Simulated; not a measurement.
# O3Pt2K2Na4, PBEsol: a self-consistent calculation at fixed positions

Program: an electronic-structure code (development build), plane waves with its own PAW datasets. The cell is a crystal's, with a point defect. It was generated, and needn't be a real material.

## Input

Lengths are in Å, energies in eV and positions fractional. Keys for the starting density, mixing and convergence are left out.

```yaml
crystal:
  lattice:
    - [9.250243, 0.05794, 0.049978]
    - [0.032626, 5.418795, 0.003257]
    - [0.020572, 0.002381, 3.990017]
  atoms:
    - { symbol: O, position: [0.652552, 0.26541, 0.487349] }
    - { symbol: O, position: [0.345451, 0.732796, 0.488849] }
    - { symbol: O, position: [0.847442, 0.759531, 0.026641] }
    - { symbol: Pt, position: [0.490892, 0.49975, 0.484254] }
    - { symbol: Pt, position: [0.003287, 0.002751, 0.997153] }
    - { symbol: K, position: [0.492149, 0.013595, 0.972559] }
    - { symbol: K, position: [0.004977, 0.480118, 0.515787] }
    - { symbol: Na, position: [0.71622, 0.404804, 0.006031] }
    - { symbol: Na, position: [0.273963, 0.589107, 0.997744] }
    - { symbol: Na, position: [0.234289, 0.065916, 0.481558] }
    - { symbol: Na, position: [0.782075, 0.906903, 0.497608] }
kpoints:
  mp_grid: { grid: [2, 4, 5], shift: [0.5, 0.0, 0.0] }
magnetization:
  spin_polarized: false
scf:
  occupations: { method: gaussian, width: 0.2532 }
  lower_state_search: "off"
hamiltonian:
  pseudopotentials: { kind: paw }
  xc: pbesol
total_charge: -2
basis:
  ecutwfc: 420
```

## Result

- Free energy: -35370.4675 eV per cell, -3215.4970 eV per atom (its zero depends on the PAW datasets)
- Energy extrapolated to zero smearing: -35370.4659 eV per cell
- Valence electrons: 110
- k-points at the start of the run: 20
- Spin: not polarised

Electrons near each atom are the smooth valence density's integral over a sphere (radii in Å: O 0.95, Pt 1.40, K 1.40, Na 1.40). The spheres may overlap, only waves up to 11 Å⁻¹ are summed, and the values aren't ionic charges.

| Atom | Electrons |
|---|---|
| O 1 | 5.70 |
| O 2 | 5.78 |
| O 3 | 5.66 |
| Pt 4 | 17.64 |
| Pt 5 | 17.14 |
| K 6 | 7.95 |
| K 7 | 7.95 |
| Na 8 | 8.64 |
| Na 9 | 8.56 |
| Na 10 | 8.62 |
| Na 11 | 8.64 |

Long-wave Fourier components of the smooth valence density, as its integral over the cell times exp(-iG·r), in electrons:

| h k l | d, Å | Re | Im |
|---|---|---|---|
| 1 0 0 | 9.249 | -3.75 | 2.50 |
| 0 1 0 | 5.418 | -0.06 | 4.53 |
| 1 1 0 | 4.700 | 26.3 | 3.56 |
| 1 -1 0 | 4.651 | 15.5 | -3.32 |
| 2 0 0 | 4.625 | 7.71 | 6.79 |
| 0 0 1 | 3.990 | -5.06 | -2.20 |
| 1 0 1 | 3.678 | 18.1 | 5.29 |
| 1 0 -1 | 3.650 | 17.2 | 3.36 |
| 2 1 0 | 3.539 | -19.3 | -3.34 |
| 2 -1 0 | 3.497 | 18.3 | 4.79 |
| 0 1 1 | 3.215 | 11.7 | 4.39 |
| 0 1 -1 | 3.211 | 10.8 | 2.19 |
| 3 0 0 | 3.083 | 5.78 | -1.08 |
| 1 1 1 | 3.051 | 2.00 | 0.57 |

This state isn't known to be the ground state.
